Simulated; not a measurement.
# SrN2C, revPBE: a self-consistent calculation at fixed positions

Program: an electronic-structure code (development build), plane waves with its own PAW datasets. The cell is strained, with displaced atoms. It was generated, and needn't be a real material.

## Input

Lengths are in Å, energies in eV and positions fractional. Keys for the starting density, mixing and convergence are left out.

```yaml
crystal:
  lattice:
    - [2.070379, 3.378865, 0.011689]
    - [-2.028542, 3.354711, -0.037532]
    - [-1.980431, 1.091371, 4.77466]
  atoms:
    - { symbol: Sr, position: [0.504784, 0.002061, 0.506965] }
    - { symbol: "N", position: [0.084068, 0.830191, 0.245391] }
    - { symbol: "N", position: [0.917106, 0.167501, 0.750561] }
    - { symbol: C, position: [0.000145, 0.99867, 0.995396] }
kpoints:
  mp_grid: { grid: [5, 6, 4], shift: [0.0, 0.5, 0.5] }
magnetization:
  spin_polarized: false
scf:
  occupations: { method: fermi_dirac }
  lower_state_search: "off"
hamiltonian:
  pseudopotentials: { kind: paw }
  xc: revpbe
basis:
  ecutwfc: 420
```

## Result

- Free energy: -4574.2858 eV per cell, -1143.5715 eV per atom (its zero depends on the PAW datasets)
- Energy extrapolated to zero smearing: -4574.2858 eV per cell
- Valence electrons: 24
- k-points at the start of the run: 60
- Spin: not polarised

Electrons near each atom are the smooth valence density's integral over a sphere (radii in Å: Sr 1.40, N 1.02, C 1.06). The spheres may overlap, only waves up to 11 Å⁻¹ are summed, and the values aren't ionic charges.

| Atom | Electrons |
|---|---|
| Sr 1 | 8.08 |
| N 2 | 5.42 |
| N 3 | 5.50 |
| C 4 | 5.58 |

Long-wave Fourier components of the smooth valence density, as the integral over the cell of the density times exp(-iG·r), in electrons:

| h k l | d, Å | Re | Im |
|---|---|---|---|
| 0 0 1 | 4.802 | -3.91 | 0.38 |
| 1 0 0 | 3.433 | 3.85 | 0.14 |
| 0 1 1 | 3.365 | 3.93 | 0.53 |
| 1 1 0 | 3.284 | 3.73 | 0.25 |
| 0 1 0 | 3.166 | 10.9 | -0.02 |
| 1 0 -1 | 3.141 | 11.0 | -0.07 |
| 1 1 1 | 3.041 | 10.7 | -0.26 |
| 1 0 1 | 2.539 | 2.53 | -0.24 |
| 0 1 2 | 2.472 | 2.56 | -0.33 |
| 1 1 -1 | 2.469 | 2.38 | -0.02 |
| 0 0 2 | 2.401 | -0.64 | -0.36 |
| 0 1 -1 | 2.248 | -6.07 | -0.12 |
| 1 0 -2 | 2.211 | -5.81 | -0.15 |
| 1 1 2 | 2.180 | -5.63 | 0.36 |

This state isn't known to be the ground state.
